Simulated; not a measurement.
# Br8Tl2AuHg2, r2SCAN: a self-consistent calculation at fixed positions

Program: an electronic-structure code (development build), plane waves with its own PAW datasets. The cell is a known structure type with other elements put in, at an estimated volume. It was generated, and needn't be a real material.

## Input

Lengths are in Å, energies in eV and positions fractional. Keys for the starting density, mixing and convergence are left out.

```yaml
crystal:
  lattice:
    - [5.914167, 3.503303, 0.0]
    - [5.914167, -3.503303, 0.0]
    - [3.359995, 0.0, -9.583909]
  atoms:
    - { symbol: Br, position: [0.9177, 0.9177, 0.695] }
    - { symbol: Br, position: [0.0823, 0.0823, 0.305] }
    - { symbol: Tl, position: [0.3982, 0.3982, 0.8356] }
    - { symbol: Tl, position: [0.6018, 0.6018, 0.1644] }
    - { symbol: Au, position: [0.0, 0.0, 0.0] }
    - { symbol: Br, position: [0.3494, 0.3494, 0.494] }
    - { symbol: Br, position: [0.6506, 0.6506, 0.506] }
    - { symbol: Hg, position: [0.134, 0.134, 0.5993] }
    - { symbol: Hg, position: [0.866, 0.866, 0.4007] }
    - { symbol: Br, position: [0.8965, 0.3759, 0.8711] }
    - { symbol: Br, position: [0.6241, 0.1035, 0.1289] }
    - { symbol: Br, position: [0.1035, 0.6241, 0.1289] }
    - { symbol: Br, position: [0.3759, 0.8965, 0.8711] }
kpoints:
  mp_grid: { grid: [3, 3, 2], shift: [0.0, 0.0, 0.0] }
magnetization:
  spin_polarized: false
scf:
  occupations: { method: gaussian, width: 0.1649 }
  lower_state_search: "off"
hamiltonian:
  pseudopotentials: { kind: paw }
  xc: r2scan
basis:
  ecutwfc: 500
```

## Result

- Free energy: -86086.4578 eV per cell, -6622.0352 eV per atom (its zero depends on the PAW datasets)
- Energy extrapolated to zero smearing: -86086.4331 eV per cell
- Valence electrons: 141
- k-points at the start of the run: 8
- Spin: not polarised

Electrons near each atom are the smooth valence density's integral over a sphere (radii in Å: Br 1.40, Tl 1.40, Au 1.40, Hg 1.40). The spheres may overlap, only waves up to 11 Å⁻¹ are summed, and the values aren't ionic charges.

| Atom | Electrons |
|---|---|
| Br 1 | 6.12 |
| Br 2 | 6.12 |
| Tl 3 | 11.11 |
| Tl 4 | 11.11 |
| Au 5 | 18.13 |
| Br 6 | 6.12 |
| Br 7 | 6.12 |
| Hg 8 | 18.58 |
| Hg 9 | 18.58 |
| Br 10 | 6.19 |
| Br 11 | 6.19 |
| Br 12 | 6.19 |
| Br 13 | 6.19 |

Long-wave Fourier components of the smooth valence density, as its integral over the cell times exp(-iG·r), in electrons:

| h k l | d, Å | Re | Im |
|---|---|---|---|
| 0 0 1 | 9.584 | 0.17 | 0.00 |
| 0 1 0 | 5.934 | 26.7 | 0.00 |
| 1 0 0 | 5.934 | 26.7 | 0.00 |
| 1 1 1 | 5.715 | 32.0 | 0.00 |
| 1 1 0 | 5.581 | 17.4 | 0.00 |
| 0 1 1 | 5.497 | 13.9 | 0.00 |
| 1 0 1 | 5.497 | 13.9 | 0.00 |
| 0 0 2 | 4.792 | 17.7 | 0.00 |
| 0 1 -1 | 4.690 | -26.5 | 0.00 |
| 1 0 -1 | 4.690 | -26.5 | 0.00 |
| 1 1 2 | 4.432 | -17.7 | 0.00 |
| 1 1 -1 | 4.250 | 10.9 | 0.00 |
| 0 1 2 | 4.097 | 8.73 | 0.00 |
| 1 0 2 | 4.097 | 8.73 | 0.00 |

This state isn't known to be the ground state.
